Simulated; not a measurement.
# Yb2Ag4, PBE: a self-consistent calculation at fixed positions

Program: an electronic-structure code (development build), plane waves with its own PAW datasets. The cell is a known structure type with other elements put in, at an estimated volume. It was generated, and needn't be a real material.

## Input

Lengths are in Å, energies in eV and positions fractional. Keys for the starting density, mixing and convergence are left out.

```yaml
crystal:
  lattice:
    - [0.0, 3.931875, 3.931875]
    - [3.931875, 0.0, 3.931875]
    - [3.931875, 3.931875, 0.0]
  atoms:
    - { symbol: Yb, position: [0.0, 0.0, 0.0] }
    - { symbol: Yb, position: [0.25, 0.25, 0.25] }
    - { symbol: Ag, position: [0.625, 0.625, 0.625] }
    - { symbol: Ag, position: [0.125, 0.625, 0.625] }
    - { symbol: Ag, position: [0.625, 0.625, 0.125] }
    - { symbol: Ag, position: [0.625, 0.125, 0.625] }
kpoints:
  mp_grid: { grid: [4, 4, 4], shift: [0.0, 0.0, 0.0] }
magnetization:
  spin_polarized: false
scf:
  occupations: { method: fermi_dirac, width: 0.0151 }
  lower_state_search: "off"
hamiltonian:
  pseudopotentials: { kind: paw }
  xc: pbe
basis:
  ecutwfc: 420
```

## Result

- Free energy: -57953.2727 eV per cell, -9658.8788 eV per atom (its zero depends on the PAW datasets)
- Energy extrapolated to zero smearing: -57953.2624 eV per cell
- Valence electrons: 124
- k-points at the start of the run: 8
- Spin: not polarised

Electrons near each atom are the smooth valence density's integral over a sphere (radii in Å: Yb 1.40, Ag 1.40). The spheres may overlap, only waves up to 11 Å⁻¹ are summed, and the values aren't ionic charges.

| Atom | Electrons |
|---|---|
| Yb 1 | 22.05 |
| Yb 2 | 22.05 |
| Ag 3 | 18.20 |
| Ag 4 | 18.20 |
| Ag 5 | 18.20 |
| Ag 6 | 18.20 |

Long-wave Fourier components of the smooth valence density, as its integral over the cell times exp(-iG·r), in electrons:

| h k l | d, Å | Re | Im |
|---|---|---|---|
| 0 0 1 | 4.540 | -2.43 | 2.43 |
| 0 1 0 | 4.540 | -2.43 | 2.43 |
| 1 0 0 | 4.540 | -2.43 | 2.43 |
| 1 1 1 | 4.540 | -2.43 | -2.43 |
| 0 1 -1 | 2.780 | 31.3 | 0.00 |
| 1 0 -1 | 2.780 | 31.3 | 0.00 |
| 1 1 2 | 2.780 | 31.3 | 0.00 |
| 1 2 1 | 2.780 | 31.3 | 0.00 |
| 1 -1 0 | 2.780 | 31.3 | 0.00 |
| 2 1 1 | 2.780 | 31.3 | 0.00 |
| 0 1 2 | 2.371 | 28.5 | 28.5 |
| 0 2 1 | 2.371 | 28.5 | 28.5 |
| 1 0 2 | 2.371 | 28.5 | 28.5 |
| 1 1 -1 | 2.371 | 28.5 | -28.5 |

This state isn't known to be the ground state.
